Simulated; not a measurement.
# CsSeAu5S2, a composed functional: a self-consistent calculation at fixed positions

Program: an electronic-structure code (development build), plane waves with its own PAW datasets. The cell is a known structure type with other elements put in, at an estimated volume. It was generated, and needn't be a real material.

## Input

Lengths are in Å, energies in eV and positions fractional. Keys for the starting density, mixing and convergence are left out.

```yaml
crystal:
  lattice:
    - [4.153369, 0.0, 0.0]
    - [0.0, 4.153369, 0.0]
    - [0.0, 0.0, 10.883921]
  atoms:
    - { symbol: Cs, position: [0.5, 0.5, 0.5] }
    - { symbol: Se, position: [0.5, 0.5, 0.0] }
    - { symbol: Au, position: [0.0, 0.0, 0.0] }
    - { symbol: Au, position: [0.0, 0.5, 0.1962] }
    - { symbol: Au, position: [0.5, 0.0, 0.1962] }
    - { symbol: Au, position: [0.0, 0.5, 0.8038] }
    - { symbol: Au, position: [0.5, 0.0, 0.8038] }
    - { symbol: S, position: [0.0, 0.0, 0.32073] }
    - { symbol: S, position: [0.0, 0.0, 0.67927] }
kpoints:
  mp_grid: { grid: [4, 4, 2], shift: [0.5, 0.5, 0.5] }
magnetization:
  spin_polarized: false
scf:
  occupations: { method: fermi_dirac, width: 0.0846 }
  lower_state_search: "off"
hamiltonian:
  pseudopotentials: { kind: paw }
  xc: { exchange: r2scan, correlation: pbesol }
basis:
  ecutwfc: 500
```

## Result

- Free energy: -78885.3900 eV per cell, -8765.0433 eV per atom (its zero depends on the PAW datasets)
- Energy extrapolated to zero smearing: -78885.3787 eV per cell
- Valence electrons: 132
- k-points at the start of the run: 3
- Spin: not polarised

Electrons near each atom are the smooth valence density's integral over a sphere (radii in Å: Cs 1.40, Se 1.40, Au 1.40, S 1.32). The spheres may overlap, only waves up to 11 Å⁻¹ are summed, and the values aren't ionic charges.

| Atom | Electrons |
|---|---|
| Cs 1 | 6.70 |
| Se 2 | 14.93 |
| Au 3 | 17.80 |
| Au 4 | 17.91 |
| Au 5 | 17.91 |
| Au 6 | 17.91 |
| Au 7 | 17.91 |
| S 8 | 5.49 |
| S 9 | 5.49 |

Long-wave Fourier components of the smooth valence density, as its integral over the cell times exp(-iG·r), in electrons:

| h k l | d, Å | Re | Im |
|---|---|---|---|
| 0 0 1 | 10.884 | 44.9 | 0.00 |
| 0 0 2 | 5.442 | -20.2 | 0.00 |
| 0 1 0 | 4.153 | 4.74 | 0.00 |
| 1 0 0 | 4.153 | 4.74 | 0.00 |
| 0 1 1 | 3.880 | 2.85 | 0.00 |
| 0 1 -1 | 3.880 | 2.85 | 0.00 |
| 1 0 1 | 3.880 | 2.85 | 0.00 |
| 1 0 -1 | 3.880 | 2.85 | 0.00 |
| 0 0 3 | 3.628 | -17.7 | 0.00 |
| 0 1 2 | 3.302 | -6.04 | 0.00 |
| 0 1 -2 | 3.302 | -6.04 | 0.00 |
| 1 0 2 | 3.302 | -6.04 | 0.00 |
| 1 0 -2 | 3.302 | -6.04 | 0.00 |
| 1 1 0 | 2.937 | -16.0 | 0.00 |

This state isn't known to be the ground state.
